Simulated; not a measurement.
# Cs2La2Se2, r2SCAN: a self-consistent calculation at fixed positions

Program: an electronic-structure code (development build), plane waves with its own PAW datasets. The cell is a known structure type with other elements put in, at an estimated volume. It was generated, and needn't be a real material.

## Input

Lengths are in Å, energies in eV and positions fractional. Keys for the starting density, mixing and convergence are left out.

```yaml
crystal:
  lattice:
    - [6.409334, 0.0, 0.0]
    - [0.0, 5.497106, 0.0]
    - [0.0, 0.0, 7.401022]
  atoms:
    - { symbol: Cs, position: [0.25, 0.5, 0.7107] }
    - { symbol: Cs, position: [0.75, 0.5, 0.2893] }
    - { symbol: La, position: [0.0, 0.0, 0.0] }
    - { symbol: La, position: [0.5, 0.0, 0.0] }
    - { symbol: Se, position: [0.25, 0.0, 0.2907] }
    - { symbol: Se, position: [0.75, 0.0, 0.7093] }
kpoints:
  mp_grid: { grid: [3, 4, 3], shift: [0.0, 0.0, 0.0] }
magnetization:
  spin_polarized: false
scf:
  occupations: { method: gaussian, width: 0.0451 }
  lower_state_search: "off"
hamiltonian:
  pseudopotentials: { kind: paw }
  xc: r2scan
basis:
  ecutwfc: 500
```

## Result

- Free energy: -34860.1754 eV per cell, -5810.0292 eV per atom (its zero depends on the PAW datasets)
- Energy extrapolated to zero smearing: -34860.1725 eV per cell
- Valence electrons: 72
- k-points at the start of the run: 12
- Spin: not polarised

Electrons near each atom are the smooth valence density's integral over a sphere (radii in Å: Cs 1.40, La 1.40, Se 1.40). The spheres may overlap, only waves up to 11 Å⁻¹ are summed, and the values aren't ionic charges.

| Atom | Electrons |
|---|---|
| Cs 1 | 6.69 |
| Cs 2 | 6.69 |
| La 3 | 8.46 |
| La 4 | 8.46 |
| Se 5 | 15.20 |
| Se 6 | 15.20 |

Long-wave Fourier components of the smooth valence density, as its integral over the cell times exp(-iG·r), in electrons:

| h k l | d, Å | Re | Im |
|---|---|---|---|
| 0 0 1 | 7.401 | 6.98 | 0.00 |
| 0 1 0 | 5.497 | 31.9 | 0.00 |
| 1 0 1 | 4.845 | -15.9 | 0.00 |
| 1 0 -1 | 4.845 | 15.9 | 0.00 |
| 0 1 1 | 4.413 | 8.87 | 0.00 |
| 0 1 -1 | 4.413 | 8.87 | 0.00 |
| 0 0 2 | 3.700 | -17.9 | 0.00 |
| 1 1 1 | 3.635 | -31.6 | 0.00 |
| 1 1 -1 | 3.635 | 31.6 | 0.00 |
| 1 -1 1 | 3.635 | -31.6 | 0.00 |
| 1 -1 -1 | 3.635 | 31.6 | 0.00 |
| 1 0 2 | 3.205 | 7.87 | 0.00 |
| 1 0 -2 | 3.205 | -7.87 | 0.00 |
| 2 0 0 | 3.205 | -21.2 | 0.00 |

This state isn't known to be the ground state.
